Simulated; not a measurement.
# Y2Zn2Sn2, r2SCAN: a self-consistent calculation at fixed positions

Program: an electronic-structure code (development build), plane waves with its own PAW datasets. The cell is a known structure type with other elements put in, then strained and with its atoms displaced. It was generated, and needn't be a real material.

## Input

Lengths are in Å, energies in eV and positions fractional. Keys for the starting density, mixing and convergence are left out.

```yaml
crystal:
  lattice:
    - [4.688304, -0.011092, 0.002325]
    - [-2.353758, 4.054091, -0.004909]
    - [0.00381, -0.007089, 7.630791]
  atoms:
    - { symbol: "Y", position: [0.958793, 0.983295, 0.256261] }
    - { symbol: "Y", position: [0.956206, 0.946728, 0.73615] }
    - { symbol: Zn, position: [0.331589, 0.681412, 0.08582] }
    - { symbol: Zn, position: [0.659474, 0.30601, 0.547573] }
    - { symbol: Sn, position: [0.345464, 0.652904, 0.461546] }
    - { symbol: Sn, position: [0.678942, 0.306599, 0.962695] }
kpoints:
  mp_grid: { grid: [5, 5, 3], shift: [0.5, 0.5, 0.5] }
magnetization:
  spin_polarized: false
scf:
  occupations: { method: fermi_dirac }
  lower_state_search: "off"
hamiltonian:
  pseudopotentials: { kind: paw }
  xc: r2scan
basis:
  ecutwfc: 500
```

## Result

- Free energy: -26450.8884 eV per cell, -4408.4814 eV per atom (its zero depends on the PAW datasets)
- Energy extrapolated to zero smearing: -26450.8248 eV per cell
- Valence electrons: 74
- k-points at the start of the run: 38
- Spin: not polarised

Electrons near each atom are the smooth valence density's integral over a sphere (radii in Å: Y 1.40, Zn 1.40, Sn 1.40). The spheres may overlap, only waves up to 11 Å⁻¹ are summed, and the values aren't ionic charges.

| Atom | Electrons |
|---|---|
| Y 1 | 8.86 |
| Y 2 | 8.82 |
| Zn 3 | 11.28 |
| Zn 4 | 11.28 |
| Sn 5 | 12.40 |
| Sn 6 | 12.33 |

Long-wave Fourier components of the smooth valence density, as its integral over the cell times exp(-iG·r), in electrons:

| h k l | d, Å | Re | Im |
|---|---|---|---|
| 0 0 1 | 7.631 | -2.27 | -2.58 |
| 1 -1 0 | 4.066 | -8.41 | 3.03 |
| 1 0 0 | 4.049 | -6.72 | 4.23 |
| 0 1 0 | 4.048 | -3.30 | 1.53 |
| 0 0 2 | 3.815 | 16.7 | -5.38 |
| 1 -1 1 | 3.591 | 7.77 | -1.25 |
| 1 -1 -1 | 3.585 | -14.3 | -2.12 |
| 0 1 -1 | 3.579 | -8.35 | -1.98 |
| 1 0 -1 | 3.577 | 11.6 | 0.07 |
| 1 0 1 | 3.576 | -9.04 | 2.36 |
| 0 1 1 | 3.574 | 10.3 | 0.42 |
| 1 -1 2 | 2.785 | -21.4 | 1.62 |
| 1 -1 -2 | 2.780 | -23.7 | -4.11 |
| 0 1 -2 | 2.779 | -21.9 | -6.55 |

This state isn't known to be the ground state.
